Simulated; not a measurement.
# CdMgCO6, LDA: a self-consistent calculation at fixed positions

Program: an electronic-structure code (development build), plane waves with its own PAW datasets. The cell is a crystal's, with a point defect. It was generated, and needn't be a real material.

## Input

Lengths are in Å, energies in eV and positions fractional. Keys for the starting density, mixing and convergence are left out.

```yaml
crystal:
  lattice:
    - [2.342134, 4.057906, 0.009009]
    - [-2.384213, 4.0822, -0.000924]
    - [0.024867, -2.708274, 5.185817]
  atoms:
    - { symbol: Cd, position: [0.003219, 0.996396, 0.989917] }
    - { symbol: Mg, position: [0.49631, 0.503226, 0.498101] }
    - { symbol: C, position: [0.215374, 0.253627, 0.7246] }
    - { symbol: O, position: [0.751931, 0.762287, 0.832884] }
    - { symbol: O, position: [0.315222, 0.752711, 0.840725] }
    - { symbol: O, position: [0.750811, 0.324539, 0.838505] }
    - { symbol: O, position: [0.254818, 0.229996, 0.182293] }
    - { symbol: O, position: [0.682933, 0.248899, 0.182448] }
    - { symbol: O, position: [0.231742, 0.713573, 0.174374] }
kpoints:
  mp_grid: { grid: [5, 5, 4], shift: [0.0, 0.5, 0.5] }
magnetization:
  spin_polarized: false
scf:
  occupations: { method: gaussian, width: 0.0106 }
  lower_state_search: "off"
hamiltonian:
  pseudopotentials: { kind: paw }
  xc: lda
total_charge: 2
basis:
  ecutwfc: 420
```

## Result

- Free energy: -13574.7609 eV per cell, -1508.3068 eV per atom (its zero depends on the PAW datasets)
- Energy extrapolated to zero smearing: -13574.7606 eV per cell
- Valence electrons: 68
- k-points at the start of the run: 50
- Spin: not polarised

Electrons near each atom are the smooth valence density's integral over a sphere (radii in Å: Cd 1.40, Mg 1.40, C 1.06, O 0.95). The spheres may overlap, only waves up to 11 Å⁻¹ are summed, and the values aren't ionic charges.

| Atom | Electrons |
|---|---|
| Cd 1 | 22.31 |
| Mg 2 | 9.30 |
| C 3 | 2.60 |
| O 4 | 5.48 |
| O 5 | 5.60 |
| O 6 | 5.49 |
| O 7 | 5.43 |
| O 8 | 5.36 |
| O 9 | 5.48 |

Long-wave Fourier components of the smooth valence density, as its integral over the cell times exp(-iG·r), in electrons:

| h k l | d, Å | Re | Im |
|---|---|---|---|
| 0 0 1 | 5.189 | 23.2 | 3.06 |
| 0 1 0 | 3.967 | 5.17 | -1.45 |
| 1 0 0 | 3.941 | 4.50 | -2.82 |
| 1 1 -1 | 3.936 | 5.41 | 1.36 |
| 0 1 -1 | 3.635 | 27.8 | 1.55 |
| 1 1 0 | 3.610 | 27.8 | -0.98 |
| 1 0 -1 | 3.599 | 27.3 | -0.98 |
| 0 1 1 | 2.821 | 12.4 | 1.23 |
| 1 0 1 | 2.819 | 11.9 | 1.52 |
| 1 1 -2 | 2.810 | 12.9 | -2.58 |
| 0 0 2 | 2.594 | 4.19 | 2.52 |
| 0 1 -2 | 2.484 | 12.2 | 2.09 |
| 1 1 1 | 2.475 | 13.1 | -1.53 |
| 1 0 -2 | 2.467 | 12.9 | 0.48 |

This state isn't known to be the ground state.
